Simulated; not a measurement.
# VCl4, PBE: a self-consistent calculation at fixed positions

Program: an electronic-structure code (development build), plane waves with its own PAW datasets. The system is an isolated atom, molecule or cluster in a periodic box.

## Input

Lengths are in Å, energies in eV and positions fractional. Keys for the starting density, mixing and convergence are left out.

```yaml
crystal:
  lattice:
    - [11.340384, 0.0, 0.0]
    - [0.0, 11.340384, 0.0]
    - [0.0, 0.0, 11.340384]
  atoms:
    - { symbol: V, position: [0.5, 0.5, 0.5], spin: 2 }
    - { symbol: Cl, position: [0.622566613, 0.622566613, 0.622566613] }
    - { symbol: Cl, position: [0.622566613, 0.377433387, 0.377433387] }
    - { symbol: Cl, position: [0.377433387, 0.622566613, 0.377433387] }
    - { symbol: Cl, position: [0.377433387, 0.377433387, 0.622566613] }
kpoints:
  mp_grid: { grid: [1, 1, 1], shift: [0.0, 0.0, 0.0] }
magnetization:
  spin_polarized: true
scf:
  occupations: { method: gaussian, width: 0.0137 }
hamiltonian:
  pseudopotentials: { kind: paw }
  xc: pbe
basis:
  ecutwfc: 420
```

## Result

- Free energy: -7234.4656 eV per cell, -1446.8931 eV per atom (its zero depends on the PAW datasets)
- Energy extrapolated to zero smearing: -7234.4656 eV per cell
- Valence electrons: 41
- k-points at the start of the run: 1 (the crystal's symmetry wasn't imposed)
- Spin: collinear
- Total spin moment of the cell: about 1.0 μB

Electrons near each atom are the smooth valence density's integral over a sphere (radii in Å: V 1.40, Cl 1.28). The spheres may overlap, only waves up to 11 Å⁻¹ are summed, and the values aren't ionic charges. The spin moments are the program's own, from other spheres that don't overlap.

| Atom | Electrons | Spin moment, μB |
|---|---|---|
| V 1 | 11.68 | 1.08 |
| Cl 2 | 6.07 | -0.05 |
| Cl 3 | 6.07 | -0.05 |
| Cl 4 | 6.07 | -0.05 |
| Cl 5 | 6.07 | -0.05 |

Long-wave Fourier components of the smooth valence density, as its integral over the cell times exp(-iG·r), in electrons:

| h k l | d, Å | Re | Im |
|---|---|---|---|
| 0 0 1 | 11.340 | -31.5 | 0.00 |
| 0 1 0 | 11.340 | -31.5 | 0.00 |
| 1 0 0 | 11.340 | -31.5 | 0.00 |
| 0 1 1 | 8.019 | 24.9 | 0.00 |
| 0 1 -1 | 8.019 | 24.9 | 0.00 |
| 1 0 1 | 8.019 | 24.9 | 0.00 |
| 1 0 -1 | 8.019 | 24.9 | 0.00 |
| 1 1 0 | 8.019 | 24.9 | 0.00 |
| 1 -1 0 | 8.019 | 24.9 | 0.00 |
| 1 1 1 | 6.547 | -20.2 | -8.13 |
| 1 1 -1 | 6.547 | -20.2 | 8.13 |
| 1 -1 1 | 6.547 | -20.2 | 8.13 |
| 1 -1 -1 | 6.547 | -20.2 | -8.13 |
| 0 0 2 | 5.670 | 11.7 | 0.00 |

This state isn't known to be the ground state.
